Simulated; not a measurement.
# S8Tl4Au2P2, PBEsol: a self-consistent calculation at fixed positions

Program: an electronic-structure code (development build), plane waves with its own PAW datasets. The cell is a known structure type with other elements put in, at an estimated volume, with no exact symmetry. It was generated, and needn't be a real material.

## Input

Lengths are in Å, energies in eV and positions fractional. Keys for the starting density, mixing and convergence are left out.

```yaml
crystal:
  lattice:
    - [6.237559, 0.08666018, 0.10401494]
    - [0.08947837, 6.33007987, -0.09844036]
    - [-0.44684158, -0.14365307, 8.94123275]
  atoms:
    - { symbol: S, position: [0.878984, 0.502712, 0.258667] }
    - { symbol: S, position: [0.118004, 0.972656, 0.768793] }
    - { symbol: S, position: [0.108663, 0.504422, 0.753885] }
    - { symbol: S, position: [0.87984, 0.013262, 0.209389] }
    - { symbol: Tl, position: [0.444243, 0.241601, 0.149972] }
    - { symbol: Tl, position: [0.575378, 0.756125, 0.84817] }
    - { symbol: S, position: [0.299938, 0.249129, 0.509149] }
    - { symbol: S, position: [0.670995, 0.736998, 0.478067] }
    - { symbol: Au, position: [0.019035, 0.502971, 0.003584] }
    - { symbol: Au, position: [0.017956, 0.999705, 0.987532] }
    - { symbol: P, position: [0.296657, 0.213561, 0.708166] }
    - { symbol: P, position: [0.69374, 0.778589, 0.276556] }
    - { symbol: Tl, position: [0.784646, 0.259948, 0.543375] }
    - { symbol: Tl, position: [0.206876, 0.734197, 0.437887] }
    - { symbol: S, position: [0.526705, 0.274451, 0.845578] }
    - { symbol: S, position: [0.457047, 0.750735, 0.155419] }
kpoints:
  mp_grid: { grid: [3, 3, 2], shift: [0.5, 0.5, 0.5] }
magnetization:
  spin_polarized: false
scf:
  occupations: { method: fermi_dirac }
  lower_state_search: "off"
hamiltonian:
  pseudopotentials: { kind: paw }
  xc: pbesol
basis:
  ecutwfc: 420
```

## Result

- Free energy: -79757.4731 eV per cell, -4984.8421 eV per atom (its zero depends on the PAW datasets)
- Energy extrapolated to zero smearing: -79757.4727 eV per cell
- Valence electrons: 148
- k-points at the start of the run: 9
- Spin: not polarised

Electrons near each atom are the smooth valence density's integral over a sphere (radii in Å: S 1.32, Tl 1.40, Au 1.40, P 1.39). The spheres may overlap, only waves up to 11 Å⁻¹ are summed, and the values aren't ionic charges.

| Atom | Electrons |
|---|---|
| S 1 | 5.48 |
| S 2 | 5.88 |
| S 3 | 5.44 |
| S 4 | 5.70 |
| Tl 5 | 11.19 |
| Tl 6 | 11.17 |
| S 7 | 5.72 |
| S 8 | 5.69 |
| Au 9 | 17.85 |
| Au 10 | 18.24 |
| P 11 | 6.25 |
| P 12 | 6.48 |
| Tl 13 | 11.18 |
| Tl 14 | 11.21 |
| S 15 | 5.61 |
| S 16 | 5.74 |

Long-wave Fourier components of the smooth valence density, as the integral over the cell of the density times exp(-iG·r), in electrons:

| h k l | d, Å | Re | Im |
|---|---|---|---|
| 0 0 1 | 8.944 | 22.3 | -0.62 |
| 0 1 0 | 6.326 | -0.49 | 1.06 |
| 1 0 0 | 6.233 | 17.4 | -3.10 |
| 0 1 -1 | 5.243 | -0.48 | -0.39 |
| 1 0 -1 | 5.194 | 11.6 | -4.49 |
| 0 1 1 | 5.090 | 7.21 | 2.31 |
| 1 0 1 | 5.037 | 20.6 | -1.42 |
| 1 1 0 | 4.500 | -0.92 | 0.52 |
| 0 0 2 | 4.472 | 22.4 | 3.12 |
| 1 -1 0 | 4.382 | -1.32 | -1.13 |
| 1 1 -1 | 4.096 | -17.4 | 1.15 |
| 1 1 1 | 3.948 | -2.97 | 2.03 |
| 1 -1 -1 | 3.937 | 16.8 | -3.46 |
| 1 -1 1 | 3.933 | 7.84 | 3.15 |

This state isn't known to be the ground state.
